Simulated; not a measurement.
# Rb2NaCrF6, a composed functional: a self-consistent calculation at fixed positions

Program: an electronic-structure code (development build), plane waves with its own PAW datasets. The cell is a slab in vacuum. It was generated, and needn't be a real material.

## Input

Lengths are in Å, energies in eV and positions fractional. Keys for the starting density, mixing and convergence are left out.

```yaml
crystal:
  lattice:
    - [5.803171, 0.0, 0.0]
    - [2.976844, -5.021583, 0.0]
    - [0.0, 0.0, 16.541123]
  atoms:
    - { symbol: Rb, position: [0.263606, 0.297036, 0.044115] }
    - { symbol: Rb, position: [0.92677, 0.957491, 0.197572] }
    - { symbol: Na, position: [0.602839, 0.631759, 0.117621] }
    - { symbol: Cr, position: [0.235699, 0.294253, 0.268117], spin: 3.0 }
    - { symbol: F, position: [0.426414, 0.430639, 0.202607] }
    - { symbol: F, position: [0.256892, 0.78107, 0.036642] }
    - { symbol: F, position: [0.782553, 0.81322, 0.03511] }
    - { symbol: F, position: [0.937959, 0.428691, 0.202648] }
    - { symbol: F, position: [0.806389, 0.27022, 0.038017] }
    - { symbol: F, position: [0.464643, 0.939521, 0.209106] }
kpoints:
  mp_grid: { grid: [4, 4, 1], shift: [0.5, 0.5, 0.0] }
magnetization:
  spin_polarized: true
scf:
  occupations: { method: fermi_dirac }
hamiltonian:
  pseudopotentials: { kind: paw }
  xc: { exchange: { rpw86: 0.88, slater: 0.12 }, correlation: vwn5 }
basis:
  ecutwfc: 420
```

## Result

- Free energy: -16497.1685 eV per cell, -1649.7168 eV per atom (its zero depends on the PAW datasets)
- Energy extrapolated to zero smearing: -16497.0603 eV per cell
- Valence electrons: 83
- k-points at the start of the run: 8
- Spin: collinear
- Total spin moment of the cell: about 3.0 μB

Electrons near each atom are the smooth valence density's integral over a sphere (radii in Å: Rb 1.40, Na 1.40, Cr 1.40, F 0.96). The spheres may overlap, only waves up to 11 Å⁻¹ are summed, and the values aren't ionic charges. The spin moments are the program's own, from other spheres that don't overlap.

| Atom | Electrons | Spin moment, μB |
|---|---|---|
| Rb 1 | 7.45 | 0.00 |
| Rb 2 | 7.46 | 0.00 |
| Na 3 | 8.56 | 0.00 |
| Cr 4 | 13.33 | 2.77 |
| F 5 | 6.69 | 0.03 |
| F 6 | 6.54 | -0.34 |
| F 7 | 6.54 | -0.34 |
| F 8 | 6.72 | 0.04 |
| F 9 | 6.55 | -0.33 |
| F 10 | 6.69 | 0.04 |

Long-wave Fourier components of the smooth valence density, as the integral over the cell of the density times exp(-iG·r), in electrons:

| h k l | d, Å | Re | Im |
|---|---|---|---|
| 0 0 1 | 16.541 | 42.7 | -54.8 |
| 0 0 2 | 8.271 | -10.0 | -34.8 |
| 0 0 3 | 5.514 | -1.45 | 4.15 |
| 1 1 0 | 5.057 | -10.7 | -3.21 |
| 0 1 0 | 5.022 | -6.87 | -7.01 |
| 1 0 0 | 4.992 | -2.85 | -6.27 |
| 1 1 1 | 4.836 | 0.82 | 7.73 |
| 1 1 -1 | 4.836 | 4.82 | -15.6 |
| 0 1 1 | 4.805 | -11.2 | 11.1 |
| 0 1 -1 | 4.805 | 6.64 | -1.20 |
| 1 0 1 | 4.779 | -9.46 | 8.11 |
| 1 0 -1 | 4.779 | 6.07 | 1.75 |
| 1 1 2 | 4.314 | 6.69 | -5.00 |
| 1 1 -2 | 4.314 | 19.5 | 1.58 |

This state isn't known to be the ground state.
